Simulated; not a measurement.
# Sb2Be2Na2InTe, a composed functional: a self-consistent calculation at fixed positions

Program: an electronic-structure code (development build), plane waves with its own PAW datasets. The cell is a stack of two films. It was generated, and needn't be a real material.

## Input

Lengths are in Å, energies in eV and positions fractional. Keys for the starting density, mixing and convergence are left out.

```yaml
crystal:
  lattice:
    - [4.241653, -0.000846, 0.002963]
    - [-2.121559, 3.686313, -0.005547]
    - [0.009152, -0.014496, 13.093688]
  atoms:
    - { symbol: Sb, position: [0.584781, 0.100149, 0.25827] }
    - { symbol: Sb, position: [0.924159, 0.785516, 0.58315] }
    - { symbol: Be, position: [0.604419, 0.152699, 0.580453] }
    - { symbol: Be, position: [0.930061, 0.789677, 0.259986] }
    - { symbol: Na, position: [0.192565, 0.372947, 0.067878] }
    - { symbol: Na, position: [0.312273, 0.467913, 0.432262] }
    - { symbol: In, position: [0.577613, 0.238574, 0.898887] }
    - { symbol: Te, position: [0.220787, 0.609207, 0.761919] }
kpoints:
  mp_grid: { grid: [5, 5, 2], shift: [0.0, 0.0, 0.0] }
magnetization:
  spin_polarized: false
scf:
  occupations: { method: cold, width: 0.011 }
  lower_state_search: "off"
hamiltonian:
  pseudopotentials: { kind: paw }
  xc:
    exchange: { pbe: { weight: 1.0, kappa: 0.813, mu: 0.1127 } }
    correlation: lyp
basis:
  ecutwfc: 420
```

## Result

- Free energy: -28275.0993 eV per cell, -3534.3874 eV per atom (its zero depends on the PAW datasets)
- Energy extrapolated to zero smearing: -28275.0992 eV per cell
- Valence electrons: 81
- k-points at the start of the run: 26
- Spin: not polarised

Electrons near each atom are the smooth valence density's integral over a sphere (radii in Å: Sb 1.40, Be 1.31, Na 1.40, In 1.40, Te 1.40). The spheres may overlap, only waves up to 11 Å⁻¹ are summed, and the values aren't ionic charges.

| Atom | Electrons |
|---|---|
| Sb 1 | 13.27 |
| Sb 2 | 13.29 |
| Be 3 | 1.75 |
| Be 4 | 1.73 |
| Na 5 | 8.22 |
| Na 6 | 8.30 |
| In 7 | 11.42 |
| Te 8 | 14.10 |

Long-wave Fourier components of the smooth valence density, as its integral over the cell times exp(-iG·r), in electrons:

| h k l | d, Å | Re | Im |
|---|---|---|---|
| 0 0 1 | 13.094 | -3.83 | 7.40 |
| 0 0 2 | 6.547 | -7.00 | 1.85 |
| 0 0 3 | 4.365 | -4.10 | 7.90 |
| 0 1 0 | 3.686 | -8.48 | -4.34 |
| 1 -1 0 | 3.677 | -10.0 | 2.15 |
| 1 0 0 | 3.676 | -5.72 | -9.04 |
| 0 1 -1 | 3.550 | 13.1 | -7.44 |
| 0 1 1 | 3.546 | -15.2 | -27.6 |
| 1 -1 1 | 3.542 | -4.82 | 0.90 |
| 1 0 1 | 3.539 | -2.50 | 7.43 |
| 1 0 -1 | 3.539 | -13.7 | -12.0 |
| 1 -1 -1 | 3.538 | -14.5 | 3.29 |
| 0 0 4 | 3.273 | 6.28 | -9.44 |
| 0 1 -2 | 3.215 | -18.2 | -0.18 |

This state isn't known to be the ground state.
